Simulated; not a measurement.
# OsF6K, PBE: a self-consistent calculation at fixed positions

Program: an electronic-structure code (development build), plane waves with its own PAW datasets. The cell is disordered. It was generated, and needn't be a real material.

## Input

Lengths are in Å, energies in eV and positions fractional. Keys for the starting density, mixing and convergence are left out.

```yaml
crystal:
  lattice:
    - [4.461115, 1.781662, -0.312777]
    - [-0.340641, 6.469816, -0.609849]
    - [0.209179, -0.704661, 4.704505]
  atoms:
    - { symbol: Os, position: [0.082953, 0.543667, 0.780788] }
    - { symbol: F, position: [0.633932, 0.831448, 0.05867] }
    - { symbol: F, position: [0.599812, 0.535968, 0.967355] }
    - { symbol: F, position: [0.537997, 0.220205, 0.568727] }
    - { symbol: F, position: [0.609996, 0.902211, 0.474818] }
    - { symbol: F, position: [0.399485, 0.455597, 0.292505] }
    - { symbol: F, position: [0.398422, 0.769457, 0.681426] }
    - { symbol: K, position: [0.010134, 0.128513, 0.137993] }
kpoints:
  mp_grid: { grid: [4, 3, 4], shift: [0.0, 0.5, 0.5] }
magnetization:
  spin_polarized: false
scf:
  occupations: { method: fermi_dirac }
  lower_state_search: "off"
hamiltonian:
  pseudopotentials: { kind: paw }
  xc: pbe
basis:
  ecutwfc: 420
```

## Result

- Free energy: -17755.1817 eV per cell, -2219.3977 eV per atom (its zero depends on the PAW datasets)
- Energy extrapolated to zero smearing: -17754.9624 eV per cell
- Valence electrons: 67
- k-points at the start of the run: 24
- Spin: not polarised

Electrons near each atom are the smooth valence density's integral over a sphere (radii in Å: Os 1.40, F 0.96, K 1.40). The spheres may overlap, only waves up to 11 Å⁻¹ are summed, and the values aren't ionic charges.

| Atom | Electrons |
|---|---|
| Os 1 | 13.81 |
| F 2 | 6.48 |
| F 3 | 6.51 |
| F 4 | 6.49 |
| F 5 | 6.43 |
| F 6 | 6.48 |
| F 7 | 6.48 |
| K 8 | 7.78 |

Long-wave Fourier components of the smooth valence density, as the integral over the cell of the density times exp(-iG·r), in electrons:

| h k l | d, Å | Re | Im |
|---|---|---|---|
| 0 1 0 | 5.988 | -9.90 | 7.52 |
| 0 0 1 | 4.620 | 2.43 | 6.98 |
| 1 0 0 | 4.552 | -13.4 | -0.06 |
| 1 1 0 | 4.348 | -4.83 | 3.65 |
| 0 1 -1 | 4.148 | 1.92 | 14.1 |
| 1 1 -1 | 3.467 | 6.02 | -4.89 |
| 0 1 1 | 3.309 | -14.3 | -4.85 |
| 1 0 1 | 3.243 | 14.5 | 6.76 |
| 1 0 -1 | 3.241 | 4.32 | 0.36 |
| 1 -1 0 | 3.172 | -0.73 | 15.1 |
| 0 2 0 | 2.994 | 5.46 | -0.10 |
| 1 2 0 | 2.971 | 3.27 | -17.9 |
| 1 1 1 | 2.932 | -0.02 | -16.2 |
| 0 2 -1 | 2.826 | 1.27 | -4.29 |

This state isn't known to be the ground state.
